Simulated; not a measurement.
# FeI2Mg2S2O8, r2SCAN: a self-consistent calculation at fixed positions

Program: an electronic-structure code (development build), plane waves with its own PAW datasets. The cell is a stack of two films. It was generated, and needn't be a real material.

## Input

Lengths are in Å, energies in eV and positions fractional. Keys for the starting density, mixing and convergence are left out.

```yaml
crystal:
  lattice:
    - [4.50164, 0.060659, -0.048193]
    - [0.091658, 6.724073, -0.097874]
    - [-0.090524, -0.121666, 8.634928]
  atoms:
    - { symbol: Fe, position: [0.573703, 0.580152, 0.205916] }
    - { symbol: I, position: [0.075968, 0.796961, 0.332562] }
    - { symbol: I, position: [0.106058, 0.295527, 0.061216] }
    - { symbol: Mg, position: [0.772013, 0.809942, 0.90782] }
    - { symbol: Mg, position: [0.715181, 0.338746, 0.914191] }
    - { symbol: S, position: [0.653809, 0.586091, 0.557482] }
    - { symbol: S, position: [0.240606, 0.097275, 0.706906] }
    - { symbol: O, position: [0.766554, 0.778291, 0.50154] }
    - { symbol: O, position: [0.097061, 0.28314, 0.768292] }
    - { symbol: O, position: [0.096333, 0.887415, 0.765369] }
    - { symbol: O, position: [0.793479, 0.389286, 0.517992] }
    - { symbol: O, position: [0.655842, 0.577411, 0.748697] }
    - { symbol: O, position: [0.273385, 0.083114, 0.530896] }
    - { symbol: O, position: [0.521121, 0.063735, 0.78356] }
    - { symbol: O, position: [0.366478, 0.567729, 0.48053] }
kpoints:
  mp_grid: { grid: [4, 3, 2], shift: [0.0, 0.5, 0.5] }
magnetization:
  spin_polarized: false
scf:
  occupations: { method: fermi_dirac, width: 0.0133 }
  lower_state_search: "off"
hamiltonian:
  pseudopotentials: { kind: paw }
  xc: r2scan
basis:
  ecutwfc: 500
```

## Result

- Free energy: -29742.5609 eV per cell, -1982.8374 eV per atom (its zero depends on the PAW datasets)
- Energy extrapolated to zero smearing: -29742.5609 eV per cell
- Valence electrons: 130
- k-points at the start of the run: 12
- Spin: not polarised

Electrons near each atom are the smooth valence density's integral over a sphere (radii in Å: Fe 1.40, I 1.40, Mg 1.40, S 1.32, O 0.95). The spheres may overlap, only waves up to 11 Å⁻¹ are summed, and the values aren't ionic charges.

| Atom | Electrons |
|---|---|
| Fe 1 | 14.98 |
| I 2 | 15.00 |
| I 3 | 15.30 |
| Mg 4 | 8.91 |
| Mg 5 | 9.40 |
| S 6 | 9.45 |
| S 7 | 9.39 |
| O 8 | 5.96 |
| O 9 | 5.98 |
| O 10 | 5.77 |
| O 11 | 5.87 |
| O 12 | 5.79 |
| O 13 | 5.81 |
| O 14 | 6.06 |
| O 15 | 5.98 |

Long-wave Fourier components of the smooth valence density, as its integral over the cell times exp(-iG·r), in electrons:

| h k l | d, Å | Re | Im |
|---|---|---|---|
| 0 0 1 | 8.631 | -0.37 | 6.89 |
| 0 1 0 | 6.720 | -14.7 | 7.35 |
| 0 1 -1 | 5.377 | -19.6 | -35.7 |
| 0 1 1 | 5.231 | 13.3 | -4.56 |
| 1 0 0 | 4.500 | 5.60 | 7.40 |
| 0 0 2 | 4.315 | -2.11 | 7.33 |
| 1 0 -1 | 4.024 | 11.0 | 8.62 |
| 1 0 1 | 3.957 | -3.53 | 5.31 |
| 1 1 0 | 3.786 | 1.05 | -24.2 |
| 1 -1 0 | 3.694 | 28.3 | -13.2 |
| 0 1 -2 | 3.679 | 9.89 | -25.6 |
| 0 1 2 | 3.586 | -20.5 | -3.37 |
| 1 1 -1 | 3.510 | -13.3 | 10.7 |
| 1 1 1 | 3.425 | -5.35 | -18.0 |

This state isn't known to be the ground state.
